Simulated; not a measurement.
# Lu6Cl4Ge6, RPBE: a self-consistent calculation at fixed positions

Program: an electronic-structure code (development build), plane waves with its own PAW datasets. The cell is a known structure type with other elements put in, then strained and with its atoms displaced. It was generated, and needn't be a real material.

## Input

Lengths are in Å, energies in eV and positions fractional. Keys for the starting density, mixing and convergence are left out.

```yaml
crystal:
  lattice:
    - [0.142193, 4.106104, 0.164412]
    - [8.720629, -1.754454, 0.042376]
    - [1.354657, -0.35565, -10.129126]
  atoms:
    - { symbol: Lu, position: [0.390751, 0.753028, 0.474842] }
    - { symbol: Lu, position: [0.646684, 0.261437, 0.472424] }
    - { symbol: Lu, position: [0.619034, 0.34916, 0.87797] }
    - { symbol: Lu, position: [0.331062, 0.630596, 0.156945] }
    - { symbol: Lu, position: [0.492966, 0.907182, 0.852802] }
    - { symbol: Lu, position: [0.537903, 0.10313, 0.187815] }
    - { symbol: Cl, position: [0.682099, 0.533772, 0.597053] }
    - { symbol: Cl, position: [0.18143, 0.435387, 0.402802] }
    - { symbol: Ge, position: [0.094257, 0.17024, 0.954103] }
    - { symbol: Ge, position: [0.975562, 0.871753, 0.055778] }
    - { symbol: Cl, position: [0.298579, 0.562931, 0.864502] }
    - { symbol: Cl, position: [0.679882, 0.3944, 0.145833] }
    - { symbol: Ge, position: [0.963465, 0.941053, 0.578542] }
    - { symbol: Ge, position: [0.016773, 0.042423, 0.391832] }
    - { symbol: Ge, position: [0.143087, 0.158338, 0.713348] }
    - { symbol: Ge, position: [0.880798, 0.787006, 0.272897] }
kpoints:
  mp_grid: { grid: [5, 2, 2], shift: [0.0, 0.5, 0.5] }
magnetization:
  spin_polarized: false
scf:
  occupations: { method: fermi_dirac }
  lower_state_search: "off"
hamiltonian:
  pseudopotentials: { kind: paw }
  xc: rpbe
total_charge: -1
basis:
  ecutwfc: 420
```

## Result

- Free energy: -118604.4496 eV per cell, -7412.7781 eV per atom (its zero depends on the PAW datasets)
- Energy extrapolated to zero smearing: -118604.3399 eV per cell
- Valence electrons: 263
- k-points at the start of the run: 10
- Spin: not polarised

Electrons near each atom are the smooth valence density's integral over a sphere (radii in Å: Lu 1.40, Cl 1.28, Ge 1.40). The spheres may overlap, only waves up to 11 Å⁻¹ are summed, and the values aren't ionic charges.

| Atom | Electrons |
|---|---|
| Lu 1 | 22.87 |
| Lu 2 | 22.87 |
| Lu 3 | 23.04 |
| Lu 4 | 22.88 |
| Lu 5 | 22.72 |
| Lu 6 | 22.90 |
| Cl 7 | 6.32 |
| Cl 8 | 6.38 |
| Ge 9 | 13.22 |
| Ge 10 | 13.22 |
| Cl 11 | 6.32 |
| Cl 12 | 6.35 |
| Ge 13 | 13.47 |
| Ge 14 | 13.55 |
| Ge 15 | 13.03 |
| Ge 16 | 13.28 |

Long-wave Fourier components of the smooth valence density, as its integral over the cell times exp(-iG·r), in electrons:

| h k l | d, Å | Re | Im |
|---|---|---|---|
| 0 0 1 | 10.124 | 2.52 | -17.6 |
| 0 1 0 | 8.710 | 35.5 | -4.73 |
| 0 1 1 | 7.043 | 18.3 | -2.61 |
| 0 1 -1 | 6.236 | -25.2 | -6.67 |
| 0 0 2 | 5.062 | 19.5 | 19.8 |
| 0 1 2 | 4.630 | 16.6 | -0.16 |
| 0 2 0 | 4.355 | -25.7 | 2.87 |
| 0 2 1 | 4.192 | -19.6 | 11.8 |
| 0 1 -2 | 4.161 | -21.9 | -5.48 |
| 1 0 0 | 4.052 | -36.4 | -1.32 |
| 1 -1 0 | 3.914 | -8.55 | -2.08 |
| 0 2 -1 | 3.834 | 54.9 | -5.55 |
| 1 0 -1 | 3.828 | -12.1 | -5.30 |
| 1 -1 -1 | 3.784 | -4.90 | -16.6 |

This state isn't known to be the ground state.
